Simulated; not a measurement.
# Na3Be3H9, PBE: a self-consistent calculation at fixed positions

Program: an electronic-structure code (development build), plane waves with its own PAW datasets. The cell is a slab in vacuum. It was generated, and needn't be a real material.

## Input

Lengths are in Å, energies in eV and positions fractional. Keys for the starting density, mixing and convergence are left out.

```yaml
crystal:
  lattice:
    - [3.200899, 0.0, 0.0]
    - [0.090053, 3.233571, 0.0]
    - [0.0, 0.0, 25.59308581]
  atoms:
    - { symbol: Na, position: [0.49968, 0.486286, 0.33212095] }
    - { symbol: Na, position: [0.468923, 0.523086, 0.46287264] }
    - { symbol: Na, position: [0.490332, 0.447936, 0.59825361] }
    - { symbol: Be, position: [0.052178, 0.02603, 0.40413607] }
    - { symbol: Be, position: [0.008244, 0.004778, 0.53510589] }
    - { symbol: Be, position: [0.014467, 0.993046, 0.66015565] }
    - { symbol: H, position: [0.044873, 0.531447, 0.40707683] }
    - { symbol: H, position: [0.004563, 0.455925, 0.5330672] }
    - { symbol: H, position: [0.01697, 0.531647, 0.66787905] }
    - { symbol: H, position: [0.964271, 0.92995, 0.33926211] }
    - { symbol: H, position: [0.002603, 0.988966, 0.47140873] }
    - { symbol: H, position: [0.972831, 0.973924, 0.59673239] }
    - { symbol: H, position: [0.495501, 0.994721, 0.41243516] }
    - { symbol: H, position: [0.478488, 0.964871, 0.53853132] }
    - { symbol: H, position: [0.549774, 0.963138, 0.66652102] }
kpoints:
  mp_grid: { grid: [6, 6, 1], shift: [0.0, 0.5, 0.0] }
magnetization:
  spin_polarized: false
scf:
  occupations: { method: fermi_dirac, width: 0.0134 }
  lower_state_search: "off"
hamiltonian:
  pseudopotentials: { kind: paw }
  xc: pbe
efield:
  axis: 3
  dipole_correction: true
basis:
  ecutwfc: 420
```

## Result

- Free energy: -4879.6761 eV per cell, -325.3117 eV per atom (its zero depends on the PAW datasets)
- Energy extrapolated to zero smearing: -4879.6754 eV per cell
- Valence electrons: 42
- k-points at the start of the run: 18
- Spin: not polarised

Electrons near each atom are the smooth valence density's integral over a sphere (radii in Å: Na 1.40, Be 1.31, H 0.66). The spheres may overlap, only waves up to 11 Å⁻¹ are summed, and the values aren't ionic charges.

| Atom | Electrons |
|---|---|
| Na 1 | 8.33 |
| Na 2 | 8.59 |
| Na 3 | 8.52 |
| Be 4 | 2.26 |
| Be 5 | 2.37 |
| Be 6 | 2.05 |
| H 7 | 0.73 |
| H 8 | 0.73 |
| H 9 | 0.69 |
| H 10 | 0.66 |
| H 11 | 0.71 |
| H 12 | 0.72 |
| H 13 | 0.75 |
| H 14 | 0.73 |
| H 15 | 0.70 |

Long-wave Fourier components of the smooth valence density, as its integral over the cell times exp(-iG·r), in electrons:

| h k l | d, Å | Re | Im |
|---|---|---|---|
| 0 0 1 | 25.593 | -32.0 | -3.02 |
| 0 0 2 | 12.796 | 10.3 | 2.00 |
| 0 0 3 | 8.531 | 6.14 | 2.03 |
| 0 0 4 | 6.398 | -8.16 | -3.83 |
| 0 0 5 | 5.119 | 0.97 | -0.54 |
| 0 0 6 | 4.266 | 3.77 | 9.27 |
| 0 0 7 | 3.656 | -0.54 | -15.9 |
| 0 1 0 | 3.234 | -15.9 | -0.93 |
| 0 1 1 | 3.208 | 12.9 | 4.26 |
| 0 1 -1 | 3.208 | 11.0 | -2.98 |
| 1 0 0 | 3.200 | -16.2 | -2.02 |
| 0 0 8 | 3.199 | -5.78 | 15.0 |
| 1 0 1 | 3.175 | 11.9 | 5.33 |
| 1 0 -1 | 3.175 | 12.6 | -1.37 |

This state isn't known to be the ground state.
